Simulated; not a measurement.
# MnO3Y, r2SCAN: a self-consistent calculation at fixed positions

Program: an electronic-structure code (development build), plane waves with its own PAW datasets. The cell is a known structure type with other elements put in, at an estimated volume. It was generated, and needn't be a real material.

## Input

Lengths are in Å, energies in eV and positions fractional. Keys for the starting density, mixing and convergence are left out.

```yaml
crystal:
  lattice:
    - [4.01536321, 0.0, 0.0]
    - [0.0, 4.01536321, 0.0]
    - [0.0, 0.0, 4.01536321]
  atoms:
    - { symbol: Mn, position: [0.0, 0.0, 0.0], spin: 4.0 }
    - { symbol: O, position: [0.5, 0.0, 0.0] }
    - { symbol: O, position: [0.0, 0.5, 0.0] }
    - { symbol: O, position: [0.0, 0.0, 0.5] }
    - { symbol: "Y", position: [0.5, 0.5, 0.5] }
kpoints:
  mp_grid: { grid: [5, 5, 5], shift: [0.0, 0.0, 0.0] }
magnetization:
  spin_polarized: true
scf:
  occupations: { method: fermi_dirac, width: 0.013 }
hamiltonian:
  pseudopotentials: { kind: paw }
  xc: r2scan
basis:
  ecutwfc: 500
```

## Result

- Free energy: -9474.7262 eV per cell, -1894.9452 eV per atom (its zero depends on the PAW datasets)
- Energy extrapolated to zero smearing: -9474.7261 eV per cell
- Valence electrons: 44
- k-points at the start of the run: 10
- Spin: collinear
- Total spin moment of the cell: about 4.0 μB

Electrons near each atom are the smooth valence density's integral over a sphere (radii in Å: Mn 1.40, O 0.95, Y 1.40). The spheres may overlap, only waves up to 11 Å⁻¹ are summed, and the values aren't ionic charges. The spin moments are the program's own, from other spheres that don't overlap.

| Atom | Electrons | Spin moment, μB |
|---|---|---|
| Mn 1 | 14.93 | 3.45 |
| O 2 | 5.67 | 0.02 |
| O 3 | 5.67 | 0.02 |
| O 4 | 5.67 | 0.02 |
| Y 5 | 8.41 | 0.01 |

Long-wave Fourier components of the smooth valence density, as the integral over the cell of the density times exp(-iG·r), in electrons:

| h k l | d, Å | Re | Im |
|---|---|---|---|
| 0 0 1 | 4.015 | 10.3 | 0.00 |
| 0 1 0 | 4.015 | 10.3 | 0.00 |
| 1 0 0 | 4.015 | 10.3 | 0.00 |
| 0 1 1 | 2.839 | 10.3 | 0.00 |
| 0 1 -1 | 2.839 | 10.3 | 0.00 |
| 1 0 1 | 2.839 | 10.3 | 0.00 |
| 1 0 -1 | 2.839 | 10.3 | 0.00 |
| 1 1 0 | 2.839 | 10.3 | 0.00 |
| 1 -1 0 | 2.839 | 10.3 | 0.00 |
| 1 1 1 | 2.318 | -6.02 | 0.00 |
| 1 1 -1 | 2.318 | -6.02 | 0.00 |
| 1 -1 1 | 2.318 | -6.02 | 0.00 |
| 1 -1 -1 | 2.318 | -6.02 | 0.00 |
| 0 0 2 | 2.008 | 19.5 | 0.00 |

This state isn't known to be the ground state.
